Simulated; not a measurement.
# K2Ge2Cl6, PBE: a self-consistent calculation at fixed positions

Program: an electronic-structure code (development build), plane waves with its own PAW datasets. The cell is a known structure type with other elements put in, then strained and with its atoms displaced. It was generated, and needn't be a real material.

## Input

Lengths are in Å, energies in eV and positions fractional. Keys for the starting density, mixing and convergence are left out.

```yaml
crystal:
  lattice:
    - [3.664129, 6.32573, -0.079767]
    - [-3.712532, 6.353675, -0.015893]
    - [-0.054789, -0.047374, 6.375413]
  atoms:
    - { symbol: K, position: [0.334785, 0.33373, 0.744282] }
    - { symbol: K, position: [0.698382, 0.648732, 0.253539] }
    - { symbol: Ge, position: [0.008538, 0.004322, 0.986724] }
    - { symbol: Ge, position: [0.015435, 0.998488, 0.485311] }
    - { symbol: Cl, position: [0.171175, 0.661818, 0.312604] }
    - { symbol: Cl, position: [0.320478, 0.860979, 0.762603] }
    - { symbol: Cl, position: [0.167571, 0.168227, 0.255826] }
    - { symbol: Cl, position: [0.842781, 0.322871, 0.786797] }
    - { symbol: Cl, position: [0.672923, 0.153726, 0.277109] }
    - { symbol: Cl, position: [0.838803, 0.835505, 0.766423] }
kpoints:
  mp_grid: { grid: [3, 3, 3], shift: [0.0, 0.0, 0.0] }
magnetization:
  spin_polarized: false
scf:
  occupations: { method: fermi_dirac }
  lower_state_search: "off"
hamiltonian:
  pseudopotentials: { kind: paw }
  xc: pbe
basis:
  ecutwfc: 420
```

## Result

- Free energy: -18154.7001 eV per cell, -1815.4700 eV per atom (its zero depends on the PAW datasets)
- Energy extrapolated to zero smearing: -18154.7001 eV per cell
- Valence electrons: 88
- k-points at the start of the run: 14
- Spin: not polarised

Electrons near each atom are the smooth valence density's integral over a sphere (radii in Å: K 1.40, Ge 1.40, Cl 1.28). The spheres may overlap, only waves up to 11 Å⁻¹ are summed, and the values aren't ionic charges.

| Atom | Electrons |
|---|---|
| K 1 | 7.75 |
| K 2 | 7.76 |
| Ge 3 | 12.60 |
| Ge 4 | 12.60 |
| Cl 5 | 6.21 |
| Cl 6 | 6.23 |
| Cl 7 | 6.21 |
| Cl 8 | 6.22 |
| Cl 9 | 6.20 |
| Cl 10 | 6.19 |

Long-wave Fourier components of the smooth valence density, as its integral over the cell times exp(-iG·r), in electrons:

| h k l | d, Å | Re | Im |
|---|---|---|---|
| 0 1 0 | 6.397 | 24.4 | -1.38 |
| 0 0 1 | 6.374 | -1.53 | 0.19 |
| 1 0 0 | 6.354 | 25.7 | -1.69 |
| 1 1 0 | 6.339 | 22.4 | -1.52 |
| 1 0 -1 | 4.551 | -3.30 | 3.33 |
| 0 1 1 | 4.532 | 3.05 | -0.08 |
| 1 1 -1 | 4.529 | 1.74 | -4.01 |
| 0 1 -1 | 4.499 | -1.69 | -2.68 |
| 1 1 1 | 4.461 | -2.92 | -2.67 |
| 1 0 1 | 4.450 | 3.99 | 2.30 |
| 1 -1 0 | 3.688 | 23.7 | -3.10 |
| 1 2 0 | 3.679 | 23.5 | -2.60 |
| 2 1 0 | 3.655 | 23.3 | -4.97 |
| 1 -1 -1 | 3.216 | 1.38 | 0.56 |

This state isn't known to be the ground state.
